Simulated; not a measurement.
# Ag8S4, a composed functional: a self-consistent calculation at fixed positions

Program: an electronic-structure code (development build), plane waves with its own PAW datasets. The cell matches entry 4329109 of the Crystallography Open Database, at 1.012 times its volume per atom.

## Input

Lengths are in Å, energies in eV and positions fractional. Keys for the starting density, mixing and convergence are left out.

```yaml
crystal:
  lattice:
    - [4.10855478, 0.0, 0.0]
    - [0.0, 5.77517014, 0.0]
    - [-0.53299763, 0.0, 7.98467299]
  atoms:
    - { symbol: Ag, position: [0.7402, 0.0326, 0.2921] }
    - { symbol: Ag, position: [0.7598, 0.5326, 0.2079] }
    - { symbol: Ag, position: [0.2598, 0.9674, 0.7079] }
    - { symbol: Ag, position: [0.2402, 0.4674, 0.7921] }
    - { symbol: Ag, position: [0.2564, 0.2962, 0.4303] }
    - { symbol: Ag, position: [0.2436, 0.7962, 0.0697] }
    - { symbol: Ag, position: [0.7436, 0.7038, 0.5697] }
    - { symbol: Ag, position: [0.7564, 0.2038, 0.9303] }
    - { symbol: S, position: [0.224, 0.266, 0.1068] }
    - { symbol: S, position: [0.276, 0.766, 0.3932] }
    - { symbol: S, position: [0.776, 0.734, 0.8932] }
    - { symbol: S, position: [0.724, 0.234, 0.6068] }
kpoints:
  mp_grid: { grid: [5, 3, 3], shift: [0.5, 0.5, 0.0] }
magnetization:
  spin_polarized: false
scf:
  occupations: { method: fermi_dirac }
  lower_state_search: "off"
hamiltonian:
  pseudopotentials: { kind: paw }
  xc:
    exchange: { pbe: { weight: 1.0, kappa: 0.965, mu: 0.1161 } }
    correlation: lyp
basis:
  ecutwfc: 420
```

## Result

- Free energy: -63564.4970 eV per cell, -5297.0414 eV per atom (its zero depends on the PAW datasets)
- Energy extrapolated to zero smearing: -63564.4844 eV per cell
- Valence electrons: 176
- k-points at the start of the run: 16
- Spin: not polarised

Electrons near each atom are the smooth valence density's integral over a sphere (radii in Å: Ag 1.40, S 1.32). The spheres may overlap, only waves up to 11 Å⁻¹ are summed, and the values aren't ionic charges.

| Atom | Electrons |
|---|---|
| Ag 1 | 18.10 |
| Ag 2 | 18.10 |
| Ag 3 | 18.10 |
| Ag 4 | 18.10 |
| Ag 5 | 18.24 |
| Ag 6 | 18.24 |
| Ag 7 | 18.24 |
| Ag 8 | 18.24 |
| S 9 | 5.44 |
| S 10 | 5.44 |
| S 11 | 5.44 |
| S 12 | 5.44 |

Long-wave Fourier components of the smooth valence density, as its integral over the cell times exp(-iG·r), in electrons:

| h k l | d, Å | Re | Im |
|---|---|---|---|
| 0 1 1 | 4.679 | -1.18 | 0.00 |
| 0 1 -1 | 4.679 | -1.18 | 0.00 |
| 0 0 2 | 3.992 | -9.82 | 0.00 |
| 1 0 -1 | 3.750 | -17.6 | 0.00 |
| 1 0 1 | 3.552 | 26.7 | 0.00 |
| 1 1 0 | 3.343 | -2.83 | 0.00 |
| 1 -1 0 | 3.343 | -2.83 | 0.00 |
| 0 1 2 | 3.284 | 33.3 | 0.00 |
| 0 1 -2 | 3.284 | -33.3 | 0.00 |
| 1 1 -1 | 3.145 | 33.4 | 0.00 |
| 1 -1 -1 | 3.145 | -33.4 | 0.00 |
| 1 1 1 | 3.026 | 33.6 | 0.00 |
| 1 -1 1 | 3.026 | -33.6 | 0.00 |
| 0 2 0 | 2.888 | -5.46 | 0.00 |

This state isn't known to be the ground state.
